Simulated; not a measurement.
# Sc4Cd12, PBE: a self-consistent calculation at fixed positions

Program: an electronic-structure code (development build), plane waves with its own PAW datasets. The cell is a slab in vacuum. It was generated, and needn't be a real material.

## Input

Lengths are in Å, energies in eV and positions fractional. Keys for the starting density, mixing and convergence are left out.

```yaml
crystal:
  lattice:
    - [6.208984, 0.0, 0.0]
    - [3.349256, 5.680022, 0.0]
    - [0.0, 0.0, 17.43316]
  atoms:
    - { symbol: Sc, position: [0.327649, 0.319839, 0.071721] }
    - { symbol: Sc, position: [0.338439, 0.309791, 0.353587] }
    - { symbol: Sc, position: [0.679151, 0.642272, 0.209098] }
    - { symbol: Sc, position: [0.677114, 0.622125, 0.492505] }
    - { symbol: Cd, position: [0.834163, 0.820671, 0.068826] }
    - { symbol: Cd, position: [0.848234, 0.801025, 0.354954] }
    - { symbol: Cd, position: [0.166555, 0.646676, 0.213485] }
    - { symbol: Cd, position: [0.174178, 0.623857, 0.492948] }
    - { symbol: Cd, position: [0.34301, 0.821404, 0.06726] }
    - { symbol: Cd, position: [0.340292, 0.805211, 0.352347] }
    - { symbol: Cd, position: [0.160829, 0.153876, 0.212167] }
    - { symbol: Cd, position: [0.158775, 0.145721, 0.492229] }
    - { symbol: Cd, position: [0.838929, 0.326267, 0.068691] }
    - { symbol: Cd, position: [0.836661, 0.299958, 0.354842] }
    - { symbol: Cd, position: [0.66203, 0.153201, 0.215327] }
    - { symbol: Cd, position: [0.674982, 0.126827, 0.491606] }
kpoints:
  mp_grid: { grid: [4, 3, 1], shift: [0.0, 0.5, 0.0] }
magnetization:
  spin_polarized: false
scf:
  occupations: { method: fermi_dirac, width: 0.0572 }
  lower_state_search: "off"
hamiltonian:
  pseudopotentials: { kind: paw }
  xc: pbe
basis:
  ecutwfc: 420
```

## Result

- Free energy: -107596.5719 eV per cell, -6724.7857 eV per atom (its zero depends on the PAW datasets)
- Energy extrapolated to zero smearing: -107596.5225 eV per cell
- Valence electrons: 284
- k-points at the start of the run: 7
- Spin: not polarised

Electrons near each atom are the smooth valence density's integral over a sphere (radii in Å: Sc 1.40, Cd 1.40). The spheres may overlap, only waves up to 11 Å⁻¹ are summed, and the values aren't ionic charges.

| Atom | Electrons |
|---|---|
| Sc 1 | 9.34 |
| Sc 2 | 9.44 |
| Sc 3 | 9.41 |
| Sc 4 | 9.35 |
| Cd 5 | 18.71 |
| Cd 6 | 18.80 |
| Cd 7 | 18.80 |
| Cd 8 | 18.74 |
| Cd 9 | 18.69 |
| Cd 10 | 18.78 |
| Cd 11 | 18.79 |
| Cd 12 | 18.73 |
| Cd 13 | 18.72 |
| Cd 14 | 18.82 |
| Cd 15 | 18.78 |
| Cd 16 | 18.72 |

Long-wave Fourier components of the smooth valence density, as its integral over the cell times exp(-iG·r), in electrons:

| h k l | d, Å | Re | Im |
|---|---|---|---|
| 0 0 1 | 17.433 | -32.7 | -156 |
| 0 0 2 | 8.717 | 32.7 | -9.80 |
| 0 0 3 | 5.811 | -27.3 | -45.1 |
| 0 1 0 | 5.680 | 13.9 | 0.27 |
| 1 1 0 | 5.546 | 14.3 | 2.06 |
| 0 1 1 | 5.401 | -0.56 | 1.65 |
| 0 1 -1 | 5.401 | -3.33 | 16.3 |
| 1 0 0 | 5.348 | 20.0 | 0.68 |
| 1 1 1 | 5.285 | -2.73 | -20.4 |
| 1 1 -1 | 5.285 | -3.39 | -2.51 |
| 1 0 1 | 5.113 | -2.31 | -3.10 |
| 1 0 -1 | 5.113 | -5.09 | 18.0 |
| 0 1 2 | 4.759 | -2.16 | 2.19 |
| 0 1 -2 | 4.759 | 6.17 | 3.10 |

This state isn't known to be the ground state.
